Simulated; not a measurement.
# Au4Ba2P8, LDA: a self-consistent calculation at fixed positions

Program: an electronic-structure code (development build), plane waves with its own PAW datasets. The cell is strained, with displaced atoms. It was generated, and needn't be a real material.

## Input

Lengths are in Å, energies in eV and positions fractional. Keys for the starting density, mixing and convergence are left out.

```yaml
crystal:
  lattice:
    - [-3.251212, 4.37985, 0.025339]
    - [3.339449, 0.127275, 10.848209]
    - [3.33177, 4.439059, 0.053955]
  atoms:
    - { symbol: Au, position: [0.295808, 0.576843, 0.958615] }
    - { symbol: Au, position: [0.963068, 0.925248, 0.292804] }
    - { symbol: Au, position: [0.723608, 0.423224, 0.032332] }
    - { symbol: Au, position: [0.040893, 0.075617, 0.713597] }
    - { symbol: Ba, position: [0.136799, 0.25068, 0.119768] }
    - { symbol: Ba, position: [0.871953, 0.749067, 0.873386] }
    - { symbol: P, position: [0.12296, 0.594259, 0.395932] }
    - { symbol: P, position: [0.475208, 0.592636, 0.503961] }
    - { symbol: P, position: [0.510533, 0.903359, 0.48068] }
    - { symbol: P, position: [0.396903, 0.902978, 0.114108] }
    - { symbol: P, position: [0.883428, 0.404308, 0.600912] }
    - { symbol: P, position: [0.524371, 0.404441, 0.487661] }
    - { symbol: P, position: [0.486388, 0.091204, 0.529509] }
    - { symbol: P, position: [0.601716, 0.096913, 0.868842] }
kpoints:
  mp_grid: { grid: [4, 2, 4], shift: [0.0, 0.0, 0.5] }
magnetization:
  spin_polarized: false
scf:
  occupations: { method: fermi_dirac }
  lower_state_search: "off"
hamiltonian:
  pseudopotentials: { kind: paw }
  xc: lda
basis:
  ecutwfc: 420
```

## Result

- Free energy: -68833.3608 eV per cell, -4916.6686 eV per atom (its zero depends on the PAW datasets)
- Energy extrapolated to zero smearing: -68833.3500 eV per cell
- Valence electrons: 136
- k-points at the start of the run: 16
- Spin: not polarised

Electrons near each atom are the smooth valence density's integral over a sphere (radii in Å: Au 1.40, Ba 1.40, P 1.39). The spheres may overlap, only waves up to 11 Å⁻¹ are summed, and the values aren't ionic charges.

| Atom | Electrons |
|---|---|
| Au 1 | 17.96 |
| Au 2 | 17.99 |
| Au 3 | 17.97 |
| Au 4 | 18.01 |
| Ba 5 | 7.32 |
| Ba 6 | 7.32 |
| P 7 | 4.78 |
| P 8 | 4.79 |
| P 9 | 4.73 |
| P 10 | 4.67 |
| P 11 | 4.75 |
| P 12 | 4.74 |
| P 13 | 4.87 |
| P 14 | 4.78 |

Long-wave Fourier components of the smooth valence density, as its integral over the cell times exp(-iG·r), in electrons:

| h k l | d, Å | Re | Im |
|---|---|---|---|
| 0 1 0 | 10.832 | 0.02 | -0.05 |
| 0 2 0 | 5.416 | 34.5 | 0.03 |
| 0 1 1 | 5.188 | -18.5 | -0.48 |
| 0 0 1 | 5.146 | 17.9 | 1.50 |
| 1 0 0 | 5.088 | 18.0 | -0.39 |
| 1 -1 0 | 5.079 | 18.1 | 0.05 |
| 1 0 1 | 4.408 | -0.35 | -0.26 |
| 0 2 1 | 4.320 | 30.1 | 0.05 |
| 0 1 -1 | 4.248 | -31.3 | -0.29 |
| 1 1 0 | 4.243 | 30.3 | -1.35 |
| 1 -2 0 | 4.228 | 32.0 | -1.26 |
| 1 1 1 | 4.109 | 14.6 | -1.37 |
| 1 -1 1 | 4.058 | -14.9 | 0.17 |
| 0 3 0 | 3.611 | 0.80 | -0.05 |

This state isn't known to be the ground state.
